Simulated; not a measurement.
# AgAu3Cd4, r2SCAN: a self-consistent calculation at fixed positions

Program: an electronic-structure code (development build), plane waves with its own PAW datasets. The cell is a crystal's, with a point defect. It was generated, and needn't be a real material.

## Input

Lengths are in Å, energies in eV and positions fractional. Keys for the starting density, mixing and convergence are left out.

```yaml
crystal:
  lattice:
    - [-3.482054, 6.721226, 3.406555]
    - [3.289032, -0.043985, 3.301504]
    - [3.28179, 3.278853, -0.036743]
  atoms:
    - { symbol: Ag, position: [0.997434, 0.989817, 0.004992] }
    - { symbol: Au, position: [0.502903, 0.49872, 0.988796] }
    - { symbol: Cd, position: [0.134285, 0.375753, 0.242997] }
    - { symbol: Cd, position: [0.629204, 0.879877, 0.245896] }
    - { symbol: Cd, position: [0.373865, 0.107388, 0.775006] }
    - { symbol: Cd, position: [0.864711, 0.610768, 0.77575] }
    - { symbol: Au, position: [0.252888, 0.747192, 0.50318] }
    - { symbol: Au, position: [0.752237, 0.240592, 0.507351] }
kpoints:
  mp_grid: { grid: [3, 5, 5], shift: [0.0, 0.0, 0.5] }
magnetization:
  spin_polarized: false
scf:
  occupations: { method: fermi_dirac, width: 0.0475 }
  lower_state_search: "off"
hamiltonian:
  pseudopotentials: { kind: paw }
  xc: r2scan
basis:
  ecutwfc: 500
```

## Result

- Free energy: -80168.5376 eV per cell, -10021.0672 eV per atom (its zero depends on the PAW datasets)
- Energy extrapolated to zero smearing: -80168.5308 eV per cell
- Valence electrons: 156
- k-points at the start of the run: 38
- Spin: not polarised

Electrons near each atom are the smooth valence density's integral over a sphere (radii in Å: Ag 1.40, Au 1.40, Cd 1.40). The spheres may overlap, only waves up to 11 Å⁻¹ are summed, and the values aren't ionic charges.

| Atom | Electrons |
|---|---|
| Ag 1 | 18.08 |
| Au 2 | 17.89 |
| Cd 3 | 18.78 |
| Cd 4 | 18.80 |
| Cd 5 | 18.80 |
| Cd 6 | 18.80 |
| Au 7 | 17.88 |
| Au 8 | 17.89 |

Long-wave Fourier components of the smooth valence density, as its integral over the cell times exp(-iG·r), in electrons:

| h k l | d, Å | Re | Im |
|---|---|---|---|
| 1 0 0 | 7.867 | -1.13 | 0.94 |
| 0 1 0 | 4.009 | 1.62 | 0.83 |
| 1 0 1 | 3.989 | -0.54 | -1.31 |
| 0 1 1 | 3.959 | -0.36 | -0.83 |
| 2 0 0 | 3.933 | -4.29 | 0.87 |
| 1 -1 0 | 3.852 | -0.60 | 0.53 |
| 0 0 1 | 3.840 | 6.57 | 1.08 |
| 1 1 1 | 3.784 | 0.62 | 1.85 |
| 1 1 0 | 3.345 | -5.23 | -0.65 |
| 1 -1 -1 | 3.332 | -5.35 | -3.04 |
| 2 0 1 | 3.329 | -5.40 | 2.73 |
| 2 -1 0 | 3.088 | 2.60 | 0.52 |
| 1 0 -1 | 3.085 | 2.16 | 1.88 |
| 2 1 1 | 3.041 | 2.14 | 0.99 |

This state isn't known to be the ground state.
